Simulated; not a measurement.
# Co4Rh4As4, PBE: a self-consistent calculation at fixed positions

Program: an electronic-structure code (development build), plane waves with its own PAW datasets. The cell is strained, with displaced atoms. It was generated, and needn't be a real material.

## Input

Lengths are in Å, energies in eV and positions fractional. Keys for the starting density, mixing and convergence are left out.

```yaml
crystal:
  lattice:
    - [5.849704, -0.007976, -0.038286]
    - [-0.005049, 3.686816, 0.012097]
    - [-0.045473, 0.022698, 6.861678]
  atoms:
    - { symbol: Co, position: [0.849765, 0.208587, 0.06684] }
    - { symbol: Co, position: [0.651467, 0.774469, 0.548989] }
    - { symbol: Co, position: [0.35699, 0.313811, 0.409963] }
    - { symbol: Co, position: [0.105005, 0.725992, 0.93917] }
    - { symbol: Rh, position: [0.976212, 0.270203, 0.646474] }
    - { symbol: Rh, position: [0.594347, 0.767408, 0.14679] }
    - { symbol: Rh, position: [0.450431, 0.142219, 0.803223] }
    - { symbol: Rh, position: [0.02602, 0.714496, 0.361892] }
    - { symbol: As, position: [0.271771, 0.278863, 0.147066] }
    - { symbol: As, position: [0.210657, 0.747281, 0.606985] }
    - { symbol: As, position: [0.695539, 0.3393, 0.385431] }
    - { symbol: As, position: [0.729651, 0.764074, 0.841431] }
kpoints:
  mp_grid: { grid: [3, 5, 3], shift: [0.0, 0.0, 0.5] }
magnetization:
  spin_polarized: false
scf:
  occupations: { method: fermi_dirac }
  lower_state_search: "off"
hamiltonian:
  pseudopotentials: { kind: paw }
  xc: pbe
basis:
  ecutwfc: 420
```

## Result

- Free energy: -65535.7703 eV per cell, -5461.3142 eV per atom (its zero depends on the PAW datasets)
- Energy extrapolated to zero smearing: -65535.5977 eV per cell
- Valence electrons: 196
- k-points at the start of the run: 23
- Spin: not polarised

Electrons near each atom are the smooth valence density's integral over a sphere (radii in Å: Co 1.39, Rh 1.40, As 1.40). The spheres may overlap, only waves up to 11 Å⁻¹ are summed, and the values aren't ionic charges.

| Atom | Electrons |
|---|---|
| Co 1 | 17.15 |
| Co 2 | 17.96 |
| Co 3 | 18.37 |
| Co 4 | 17.02 |
| Rh 5 | 16.78 |
| Rh 6 | 16.81 |
| Rh 7 | 16.66 |
| Rh 8 | 17.07 |
| As 9 | 15.12 |
| As 10 | 15.66 |
| As 11 | 15.68 |
| As 12 | 15.35 |

Long-wave Fourier components of the smooth valence density, as its integral over the cell times exp(-iG·r), in electrons:

| h k l | d, Å | Re | Im |
|---|---|---|---|
| 0 0 1 | 6.861 | -9.57 | -1.43 |
| 1 0 0 | 5.849 | 0.91 | 6.77 |
| 1 0 -1 | 4.481 | 5.22 | -0.79 |
| 1 0 1 | 4.423 | 5.70 | 9.09 |
| 0 1 0 | 3.687 | -4.26 | 5.60 |
| 0 0 2 | 3.431 | 14.3 | -0.36 |
| 0 1 1 | 3.256 | -2.00 | 13.6 |
| 0 1 -1 | 3.239 | 28.2 | -13.9 |
| 1 -1 0 | 3.123 | 2.14 | -1.21 |
| 1 1 0 | 3.115 | -16.3 | 13.1 |
| 1 0 -2 | 2.976 | 8.08 | 8.65 |
| 1 0 2 | 2.942 | 11.3 | -0.62 |
| 2 0 0 | 2.925 | -10.5 | -14.6 |
| 1 -1 -1 | 2.856 | -3.84 | 19.1 |

This state isn't known to be the ground state.
